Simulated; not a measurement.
# MnCl2, B3LYP: a self-consistent calculation at fixed positions

Program: an electronic-structure code (development build), plane waves with its own PAW datasets. The cell is a known structure type with other elements put in, at an estimated volume. It was generated, and needn't be a real material.

## Input

Lengths are in Å, energies in eV and positions fractional. Keys for the starting density, mixing and convergence are left out.

```yaml
crystal:
  lattice:
    - [1.7704683, 3.06653766, 0.0]
    - [-1.7704683, 3.06653766, 0.0]
    - [-1.7704683, 1.02217626, 5.80497915]
  atoms:
    - { symbol: Mn, position: [0.0, 0.0, 0.0], spin: 4.5 }
    - { symbol: Cl, position: [0.25, 0.5, 0.75] }
    - { symbol: Cl, position: [0.75, 0.5, 0.25] }
kpoints:
  mp_grid: { grid: [6, 6, 3], shift: [0, 0, 0] }
magnetization:
  spin_polarized: true
scf:
  occupations: { method: fermi_dirac }
hamiltonian:
  pseudopotentials: { kind: paw }
  xc: b3lyp
basis:
  ecutwfc: 420
```

## Result

- Free energy: -6078.7805 eV per cell, -2026.2602 eV per atom (its zero depends on the PAW datasets)
- Energy extrapolated to zero smearing: -6078.7805 eV per cell
- Valence electrons: 29
- k-points at the start of the run: 34
- Spin: collinear
- Total spin moment of the cell: about 5.0 μB

Electrons near each atom are the smooth valence density's integral over a sphere (radii in Å: Mn 1.40, Cl 1.28). The spheres may overlap, only waves up to 11 Å⁻¹ are summed, and the values aren't ionic charges. The spin moments are the program's own, from other spheres that don't overlap.

| Atom | Electrons | Spin moment, μB |
|---|---|---|
| Mn 1 | 13.97 | 4.43 |
| Cl 2 | 6.30 | 0.12 |
| Cl 3 | 6.30 | 0.12 |

Long-wave Fourier components of the smooth valence density, as its integral over the cell times exp(-iG·r), in electrons:

| h k l | d, Å | Re | Im |
|---|---|---|---|
| 0 0 1 | 5.805 | 13.2 | 0.00 |
| 0 1 1 | 3.020 | 10.3 | 0.00 |
| 1 1 0 | 3.020 | 10.3 | 0.00 |
| 1 0 0 | 3.020 | 10.3 | 0.00 |
| 0 0 2 | 2.902 | 3.42 | 0.00 |
| 1 0 -1 | 2.892 | 3.39 | 0.00 |
| 1 1 1 | 2.892 | 3.39 | 0.00 |
| 0 1 0 | 2.892 | 3.39 | 0.00 |
| 0 1 2 | 2.507 | 14.4 | 0.00 |
| 1 0 1 | 2.507 | 14.4 | 0.00 |
| 1 1 -1 | 2.507 | 14.4 | 0.00 |
| 1 0 -2 | 2.302 | 8.51 | 0.00 |
| 1 1 2 | 2.302 | 8.51 | 0.00 |
| 0 1 -1 | 2.302 | 8.51 | 0.00 |

This state isn't known to be the ground state.
